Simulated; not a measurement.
# Fe2Mn4O8, a composed functional: a self-consistent calculation at fixed positions

Program: an electronic-structure code (development build), plane waves with its own PAW datasets. The cell is a known structure type with other elements put in, at an estimated volume. It was generated, and needn't be a real material.

## Input

Lengths are in Å, energies in eV and positions fractional. Keys for the starting density, mixing and convergence are left out.

```yaml
crystal:
  lattice:
    - [0.0, 4.09386796, 4.09386796]
    - [4.09386796, 0.0, 4.09386796]
    - [4.09386796, 4.09386796, 0.0]
  atoms:
    - { symbol: Fe, position: [0.125, 0.125, 0.125] }
    - { symbol: Fe, position: [0.875, 0.875, 0.875] }
    - { symbol: Mn, position: [0.5, 0.5, 0.5] }
    - { symbol: Mn, position: [0.0, 0.5, 0.5] }
    - { symbol: Mn, position: [0.5, 0.5, 0.0] }
    - { symbol: Mn, position: [0.5, 0.0, 0.5] }
    - { symbol: O, position: [0.2618, 0.2618, 0.2618] }
    - { symbol: O, position: [0.2854, 0.7382, 0.7382] }
    - { symbol: O, position: [0.2618, 0.2618, 0.7146] }
    - { symbol: O, position: [0.7382, 0.2854, 0.7382] }
    - { symbol: O, position: [0.7146, 0.2618, 0.2618] }
    - { symbol: O, position: [0.7382, 0.7382, 0.7382] }
    - { symbol: O, position: [0.2618, 0.7146, 0.2618] }
    - { symbol: O, position: [0.7382, 0.7382, 0.2854] }
kpoints:
  mp_grid: { grid: [4, 4, 4], shift: [0.0, 0.0, 0.0] }
magnetization:
  spin_polarized: false
scf:
  occupations: { method: cold, width: 0.0761 }
  lower_state_search: "off"
hamiltonian:
  pseudopotentials: { kind: paw }
  xc: { exchange: b88, correlation: none }
basis:
  ecutwfc: 420
```

## Result

- Free energy: -28891.7639 eV per cell, -2063.6974 eV per atom (its zero depends on the PAW datasets)
- Energy extrapolated to zero smearing: -28891.7524 eV per cell
- Valence electrons: 140
- k-points at the start of the run: 8
- Spin: not polarised

Electrons near each atom are the smooth valence density's integral over a sphere (radii in Å: Fe 1.40, Mn 1.40, O 0.95). The spheres may overlap, only waves up to 11 Å⁻¹ are summed, and the values aren't ionic charges.

| Atom | Electrons |
|---|---|
| Fe 1 | 16.06 |
| Fe 2 | 16.06 |
| Mn 3 | 15.56 |
| Mn 4 | 15.56 |
| Mn 5 | 15.56 |
| Mn 6 | 15.56 |
| O 7 | 5.75 |
| O 8 | 5.75 |
| O 9 | 5.75 |
| O 10 | 5.75 |
| O 11 | 5.75 |
| O 12 | 5.75 |
| O 13 | 5.75 |
| O 14 | 5.75 |

Long-wave Fourier components of the smooth valence density, as its integral over the cell times exp(-iG·r), in electrons:

| h k l | d, Å | Re | Im |
|---|---|---|---|
| 0 0 1 | 4.727 | -10.6 | 0.00 |
| 0 1 0 | 4.727 | -10.6 | 0.00 |
| 1 0 0 | 4.727 | -10.6 | 0.00 |
| 1 1 1 | 4.727 | 10.6 | 0.00 |
| 0 1 -1 | 2.895 | 23.0 | 0.00 |
| 1 0 -1 | 2.895 | 23.0 | 0.00 |
| 1 1 2 | 2.895 | -23.0 | 0.00 |
| 1 2 1 | 2.895 | -23.0 | 0.00 |
| 1 -1 0 | 2.895 | 23.0 | 0.00 |
| 2 1 1 | 2.895 | -23.0 | 0.00 |
| 1 1 -1 | 2.469 | 31.3 | 0.00 |
| 1 2 0 | 2.469 | -31.3 | 0.00 |
| 2 1 0 | 2.469 | -31.3 | 0.00 |
| 2 2 1 | 2.469 | -31.3 | 0.00 |

This state isn't known to be the ground state.
